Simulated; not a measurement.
# Ge4Tl8, a composed functional: a self-consistent calculation at fixed positions

Program: an electronic-structure code (development build), plane waves with its own PAW datasets. The cell is a known structure type with other elements put in, at an estimated volume. It was generated, and needn't be a real material.

## Input

Lengths are in Å, energies in eV and positions fractional. Keys for the starting density, mixing and convergence are left out.

```yaml
crystal:
  lattice:
    - [3.087714, 5.348077, 0.0]
    - [-3.087714, 5.348077, 0.0]
    - [0.0, 0.0, 10.168472]
  atoms:
    - { symbol: Ge, position: [0.33333, 0.33334, 0.06681] }
    - { symbol: Ge, position: [0.66667, 0.66666, 0.56681] }
    - { symbol: Ge, position: [0.33333, 0.33334, 0.43319] }
    - { symbol: Ge, position: [0.66667, 0.66666, 0.93319] }
    - { symbol: Tl, position: [0.0, 0.0, 0.0] }
    - { symbol: Tl, position: [0.0, 0.0, 0.5] }
    - { symbol: Tl, position: [0.33977, 0.83011, 0.25] }
    - { symbol: Tl, position: [0.16988, 0.16989, 0.75] }
    - { symbol: Tl, position: [0.83012, 0.33976, 0.25] }
    - { symbol: Tl, position: [0.66023, 0.16989, 0.75] }
    - { symbol: Tl, position: [0.83012, 0.83011, 0.25] }
    - { symbol: Tl, position: [0.16988, 0.66024, 0.75] }
kpoints:
  mp_grid: { grid: [4, 4, 2], shift: [0.0, 0.0, 0.0] }
magnetization:
  spin_polarized: false
scf:
  occupations: { method: fermi_dirac }
  lower_state_search: "off"
hamiltonian:
  pseudopotentials: { kind: paw }
  xc:
    exchange: { pbe: { weight: 1.0, kappa: 0.631, mu: 0.1074 } }
    correlation: lda
basis:
  ecutwfc: 420
```

## Result

- Free energy: -107847.4831 eV per cell, -8987.2903 eV per atom (its zero depends on the PAW datasets)
- Energy extrapolated to zero smearing: -107847.3837 eV per cell
- Valence electrons: 160
- k-points at the start of the run: 8
- Spin: not polarised

Electrons near each atom are the smooth valence density's integral over a sphere (radii in Å: Ge 1.40, Tl 1.40). The spheres may overlap, only waves up to 11 Å⁻¹ are summed, and the values aren't ionic charges.

| Atom | Electrons |
|---|---|
| Ge 1 | 12.43 |
| Ge 2 | 12.43 |
| Ge 3 | 12.43 |
| Ge 4 | 12.43 |
| Tl 5 | 11.32 |
| Tl 6 | 11.32 |
| Tl 7 | 11.35 |
| Tl 8 | 11.35 |
| Tl 9 | 11.35 |
| Tl 10 | 11.35 |
| Tl 11 | 11.35 |
| Tl 12 | 11.35 |

Long-wave Fourier components of the smooth valence density, as its integral over the cell times exp(-iG·r), in electrons:

| h k l | d, Å | Re | Im |
|---|---|---|---|
| 0 1 0 | 5.348 | 5.41 | 0.00 |
| 1 0 0 | 5.348 | 5.41 | 0.00 |
| 1 1 0 | 5.348 | 5.41 | 0.00 |
| 0 0 2 | 5.084 | -8.63 | 0.00 |
| 0 1 1 | 4.733 | 1.22 | 0.00 |
| 0 1 -1 | 4.733 | -1.22 | 0.00 |
| 1 0 1 | 4.733 | 1.22 | 0.00 |
| 1 0 -1 | 4.733 | -1.22 | 0.00 |
| 1 1 1 | 4.733 | -1.22 | 0.00 |
| 1 1 -1 | 4.733 | 1.22 | 0.00 |
| 0 1 2 | 3.685 | -4.70 | 0.00 |
| 0 1 -2 | 3.685 | -4.70 | 0.00 |
| 1 0 2 | 3.685 | -4.70 | 0.00 |
| 1 0 -2 | 3.685 | -4.70 | 0.00 |

This state isn't known to be the ground state.
